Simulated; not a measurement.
# Zn4Yb2, r2SCAN: a self-consistent calculation at fixed positions

Program: an electronic-structure code (development build), plane waves with its own PAW datasets. The cell is a known structure type with other elements put in, then strained and with its atoms displaced. It was generated, and needn't be a real material.

## Input

Lengths are in Å, energies in eV and positions fractional. Keys for the starting density, mixing and convergence are left out.

```yaml
crystal:
  lattice:
    - [-2.220291, 3.555453, 3.611129]
    - [4.393938, -0.023213, -0.00562]
    - [2.182884, 3.549803, -3.628349]
  atoms:
    - { symbol: Zn, position: [0.21615, 0.085015, 0.88809] }
    - { symbol: Zn, position: [0.635179, 0.191554, 0.280606] }
    - { symbol: Zn, position: [0.799169, 0.775444, 0.20236] }
    - { symbol: Zn, position: [0.393854, 0.780013, 0.714345] }
    - { symbol: Yb, position: [0.82929, 0.585916, 0.661251], spin: 1.0 }
    - { symbol: Yb, position: [0.154049, 0.463259, 0.273977], spin: 1.0 }
kpoints:
  mp_grid: { grid: [4, 5, 4], shift: [0.0, 0.0, 0.0] }
magnetization:
  spin_polarized: true
scf:
  occupations: { method: tetrahedron }
hamiltonian:
  pseudopotentials: { kind: paw }
  xc: r2scan
basis:
  ecutwfc: 500
```

## Result

- Free energy: -40914.4192 eV per cell, -6819.0699 eV per atom (its zero depends on the PAW datasets)
- Valence electrons: 96
- k-points at the start of the run: 42
- Spin: collinear, with every site's spin moment under 0.01 μB

Electrons near each atom are the smooth valence density's integral over a sphere (radii in Å: Zn 1.40, Yb 1.40). The spheres may overlap, only waves up to 11 Å⁻¹ are summed, and the values aren't ionic charges.

| Atom | Electrons |
|---|---|
| Zn 1 | 11.45 |
| Zn 2 | 11.61 |
| Zn 3 | 11.78 |
| Zn 4 | 11.40 |
| Yb 5 | 22.21 |
| Yb 6 | 22.18 |

Long-wave Fourier components of the smooth valence density, as its integral over the cell times exp(-iG·r), in electrons:

| h k l | d, Å | Re | Im |
|---|---|---|---|
| 0 0 1 | 5.081 | -7.24 | -6.23 |
| 1 0 0 | 5.057 | 11.8 | 2.26 |
| 1 -1 -1 | 3.760 | -15.0 | -3.57 |
| 1 -1 0 | 3.755 | -6.19 | -6.72 |
| 0 1 0 | 3.751 | -19.0 | 10.3 |
| 0 1 1 | 3.719 | -1.21 | 0.87 |
| 1 0 -1 | 3.617 | 0.43 | -5.27 |
| 1 0 1 | 3.552 | -2.34 | -15.9 |
| 0 1 -1 | 2.605 | 28.2 | -9.98 |
| 2 -1 -1 | 2.604 | -39.1 | 1.84 |
| 1 -1 -2 | 2.599 | 20.8 | -7.34 |
| 1 -1 1 | 2.594 | 30.8 | 3.92 |
| 2 -1 0 | 2.591 | 35.3 | 2.27 |
| 1 1 0 | 2.587 | -26.0 | -1.41 |

This state isn't known to be the ground state.
